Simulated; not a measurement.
# Te6B2, BLYP: a self-consistent calculation at fixed positions

Program: an electronic-structure code (development build), plane waves with its own PAW datasets. The cell is a known structure type with other elements put in, at an estimated volume, with no exact symmetry. It was generated, and needn't be a real material.

## Input

Lengths are in Å, energies in eV and positions fractional. Keys for the starting density, mixing and convergence are left out.

```yaml
crystal:
  lattice:
    - [6.69117136, 0.04853456, 0.06327187]
    - [-3.30355427, 5.522502, 0.01428335]
    - [0.0677958, 0.05681461, 7.10831945]
  atoms:
    - { symbol: Te, position: [0.331451, 0.009017, 0.26426] }
    - { symbol: Te, position: [0.311669, 0.317882, 0.739632] }
    - { symbol: Te, position: [0.965369, 0.306935, 0.295747] }
    - { symbol: Te, position: [0.680715, 0.997067, 0.754313] }
    - { symbol: Te, position: [0.665576, 0.652873, 0.243217] }
    - { symbol: Te, position: [0.987623, 0.672599, 0.762276] }
    - { symbol: B, position: [0.336305, 0.654648, 0.247741] }
    - { symbol: B, position: [0.632923, 0.332642, 0.757797] }
kpoints:
  mp_grid: { grid: [3, 3, 3], shift: [0.0, 0.0, 0.5] }
magnetization:
  spin_polarized: false
scf:
  occupations: { method: fermi_dirac }
  lower_state_search: "off"
hamiltonian:
  pseudopotentials: { kind: paw }
  xc: blyp
basis:
  ecutwfc: 420
```

## Result

- Free energy: -42291.4086 eV per cell, -5286.4261 eV per atom (its zero depends on the PAW datasets)
- Energy extrapolated to zero smearing: -42291.2974 eV per cell
- Valence electrons: 102
- k-points at the start of the run: 14
- Spin: not polarised

Electrons near each atom are the smooth valence density's integral over a sphere (radii in Å: Te 1.40, B 1.15). The spheres may overlap, only waves up to 11 Å⁻¹ are summed, and the values aren't ionic charges.

| Atom | Electrons |
|---|---|
| Te 1 | 13.97 |
| Te 2 | 14.07 |
| Te 3 | 13.93 |
| Te 4 | 13.95 |
| Te 5 | 14.00 |
| Te 6 | 13.98 |
| B 7 | 2.53 |
| B 8 | 2.65 |

Long-wave Fourier components of the smooth valence density, as its integral over the cell times exp(-iG·r), in electrons:

| h k l | d, Å | Re | Im |
|---|---|---|---|
| 0 0 1 | 7.107 | -3.98 | 0.59 |
| 1 0 0 | 5.766 | -0.43 | 3.29 |
| 1 -1 0 | 5.692 | 1.11 | -1.50 |
| 0 1 0 | 5.546 | 0.12 | -2.50 |
| 1 0 1 | 4.532 | -3.67 | 4.59 |
| 1 -1 1 | 4.460 | 2.82 | -0.46 |
| 1 -1 -1 | 4.426 | 0.26 | -4.74 |
| 1 0 -1 | 4.425 | -0.52 | -0.93 |
| 0 1 1 | 4.407 | 1.88 | 5.68 |
| 0 1 -1 | 4.338 | -1.88 | 4.60 |
| 0 0 2 | 3.553 | -64.8 | 7.69 |
| 2 -1 0 | 3.345 | -28.1 | -1.73 |
| 1 1 0 | 3.256 | -24.6 | -2.32 |
| 1 -2 0 | 3.216 | -27.7 | 1.07 |

This state isn't known to be the ground state.
